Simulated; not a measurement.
# Ti2Na2S4, r2SCAN: a self-consistent calculation at fixed positions

Program: an electronic-structure code (development build), plane waves with its own PAW datasets. The cell matches entry 1538532 of the Crystallography Open Database, at 1.015 times its volume per atom.

## Input

Lengths are in Å, energies in eV and positions fractional. Keys for the starting density, mixing and convergence are left out.

```yaml
crystal:
  lattice:
    - [0.0, 2.01275928, 13.78808746]
    - [3.48621541, 0.0, 0.0]
    - [0.0, -2.01276933, 6.89404373]
  atoms:
    - { symbol: Ti, position: [0.0, 0.0, 0.0] }
    - { symbol: Ti, position: [0.5, 0.5, 0.0] }
    - { symbol: Na, position: [0.0, 0.5, 0.5] }
    - { symbol: Na, position: [0.5, 0.0, 0.5] }
    - { symbol: S, position: [0.274, 0.0, 0.274] }
    - { symbol: S, position: [0.774, 0.5, 0.274] }
    - { symbol: S, position: [0.226, 0.5, 0.726] }
    - { symbol: S, position: [0.726, 0.0, 0.726] }
kpoints:
  mp_grid: { grid: [3, 5, 6], shift: [0.5, 0.5, 0.5] }
magnetization:
  spin_polarized: true
scf:
  occupations: { method: fermi_dirac, width: 0.0614 }
hamiltonian:
  pseudopotentials: { kind: paw }
  xc: r2scan
basis:
  ecutwfc: 500
```

## Result

- Free energy: -11620.5561 eV per cell, -1452.5695 eV per atom (its zero depends on the PAW datasets)
- Energy extrapolated to zero smearing: -11620.5372 eV per cell
- Valence electrons: 66
- k-points at the start of the run: 27
- Spin: collinear
- Total spin moment of the cell: about 2.0 μB

Electrons near each atom are the smooth valence density's integral over a sphere (radii in Å: Ti 1.40, Na 1.40, S 1.32). The spheres may overlap, only waves up to 11 Å⁻¹ are summed, and the values aren't ionic charges. The spin moments are the program's own, from other spheres that don't overlap.

| Atom | Electrons | Spin moment, μB |
|---|---|---|
| Ti 1 | 11.37 | 0.67 |
| Ti 2 | 11.37 | 0.67 |
| Na 3 | 8.22 | 0.01 |
| Na 4 | 8.22 | 0.01 |
| S 5 | 5.61 | 0.00 |
| S 6 | 5.61 | 0.00 |
| S 7 | 5.61 | 0.00 |
| S 8 | 5.61 | 0.00 |

Long-wave Fourier components of the smooth valence density, as its integral over the cell times exp(-iG·r), in electrons:

| h k l | d, Å | Re | Im |
|---|---|---|---|
| 2 0 1 | 6.894 | 14.0 | 0.00 |
| 4 0 2 | 3.447 | 21.6 | 0.00 |
| 1 1 0 | 2.987 | -0.34 | 0.00 |
| 1 -1 0 | 2.987 | -0.34 | 0.00 |
| 0 0 1 | 2.987 | -0.34 | 0.00 |
| 1 1 1 | 2.898 | 17.6 | 0.00 |
| 1 -1 1 | 2.898 | 17.6 | 0.00 |
| 2 0 0 | 2.898 | 17.6 | 0.00 |
| 3 1 1 | 2.607 | 32.1 | 0.00 |
| 3 -1 1 | 2.607 | 32.1 | 0.00 |
| 2 0 2 | 2.607 | 32.1 | 0.00 |
| 3 1 2 | 2.439 | -4.67 | 0.00 |
| 3 -1 2 | 2.439 | -4.67 | 0.00 |
| 4 0 1 | 2.439 | -4.67 | 0.00 |

This state isn't known to be the ground state.
